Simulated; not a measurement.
# Cu2O8V3, PBE +U: a self-consistent calculation at fixed positions

Program: an electronic-structure code (development build), plane waves with its own PAW datasets. The cell is a known structure type with other elements put in, at an estimated volume. It was generated, and needn't be a real material.

## Input

Lengths are in Å, energies in eV and positions fractional. Keys for the starting density, mixing and convergence are left out.

```yaml
crystal:
  lattice:
    - [4.84609071, 2.81668109, 0.0]
    - [4.84609071, -2.81668109, 0.0]
    - [1.1338504, 0.0, -4.77788053]
  atoms:
    - { symbol: Cu, position: [0.2803, 0.2803, 0.5693] }
    - { symbol: Cu, position: [0.7197, 0.7197, 0.4307] }
    - { symbol: O, position: [0.346, 0.8916, 0.6335] }
    - { symbol: O, position: [0.1084, 0.654, 0.3665] }
    - { symbol: O, position: [0.654, 0.1084, 0.3665] }
    - { symbol: O, position: [0.8916, 0.346, 0.6335] }
    - { symbol: O, position: [0.1021, 0.1021, 0.1366] }
    - { symbol: O, position: [0.8979, 0.8979, 0.8634] }
    - { symbol: O, position: [0.3964, 0.3964, 0.8887] }
    - { symbol: O, position: [0.6036, 0.6036, 0.1113] }
    - { symbol: V, position: [0.2589, 0.7411, 0.0] }
    - { symbol: V, position: [0.7411, 0.2589, 0.0] }
    - { symbol: V, position: [0.0, 0.0, 0.5] }
kpoints:
  mp_grid: { grid: [4, 4, 4], shift: [0.0, 0.0, 0.5] }
magnetization:
  spin_polarized: true
scf:
  occupations: { method: fermi_dirac }
hamiltonian:
  pseudopotentials: { kind: paw }
  xc: pbe
  hubbard:
    projectors: all-electron-ortho-atomic
    sites:
      - { species: Cu, l: d, u_eff: 3.24 }
      - { species: V, l: d, u_eff: 6.72 }
basis:
  ecutwfc: 420
```

## Result

- Free energy: -26510.7174 eV per cell, -2039.2860 eV per atom (its zero depends on the PAW datasets)
- Energy extrapolated to zero smearing: -26510.7147 eV per cell
- Valence electrons: 125
- k-points at the start of the run: 32 (the crystal's symmetry wasn't imposed)
- Spin: collinear
- Total spin moment of the cell: about 1.0 μB

Electrons near each atom are the smooth valence density's integral over a sphere (radii in Å: Cu 1.40, O 0.95, V 1.40). The spheres may overlap, only waves up to 11 Å⁻¹ are summed, and the values aren't ionic charges. The spin moments are the program's own, from other spheres that don't overlap.

| Atom | Electrons | Spin moment, μB |
|---|---|---|
| Cu 1 | 18.95 | -0.63 |
| Cu 2 | 18.95 | -0.63 |
| O 3 | 5.81 | -0.15 |
| O 4 | 5.82 | -0.15 |
| O 5 | 5.81 | -0.15 |
| O 6 | 5.82 | -0.15 |
| O 7 | 5.82 | -0.05 |
| O 8 | 5.82 | -0.05 |
| O 9 | 5.78 | -0.06 |
| O 10 | 5.78 | -0.06 |
| V 11 | 13.65 | 0.80 |
| V 12 | 13.65 | 0.80 |
| V 13 | 13.74 | 0.79 |

Long-wave Fourier components of the smooth valence density, as its integral over the cell times exp(-iG·r), in electrons:

| h k l | d, Å | Re | Im |
|---|---|---|---|
| 0 1 0 | 4.836 | 5.18 | 0.00 |
| 1 0 0 | 4.836 | 5.17 | 0.00 |
| 0 0 1 | 4.778 | -19.0 | 0.00 |
| 1 1 0 | 4.715 | 7.55 | 0.00 |
| 1 1 1 | 3.827 | 35.2 | 0.00 |
| 0 1 1 | 3.620 | 6.58 | 0.00 |
| 1 0 1 | 3.620 | 6.57 | 0.00 |
| 0 1 -1 | 3.214 | -19.5 | 0.00 |
| 1 0 -1 | 3.214 | -19.6 | 0.00 |
| 1 1 -1 | 3.025 | 38.4 | 0.00 |
| 1 -1 0 | 2.817 | 21.3 | 0.00 |
| 1 2 0 | 2.745 | 20.5 | 0.00 |
| 2 1 0 | 2.745 | 20.4 | 0.00 |
| 1 2 1 | 2.619 | -29.0 | 0.00 |

This state isn't known to be the ground state.
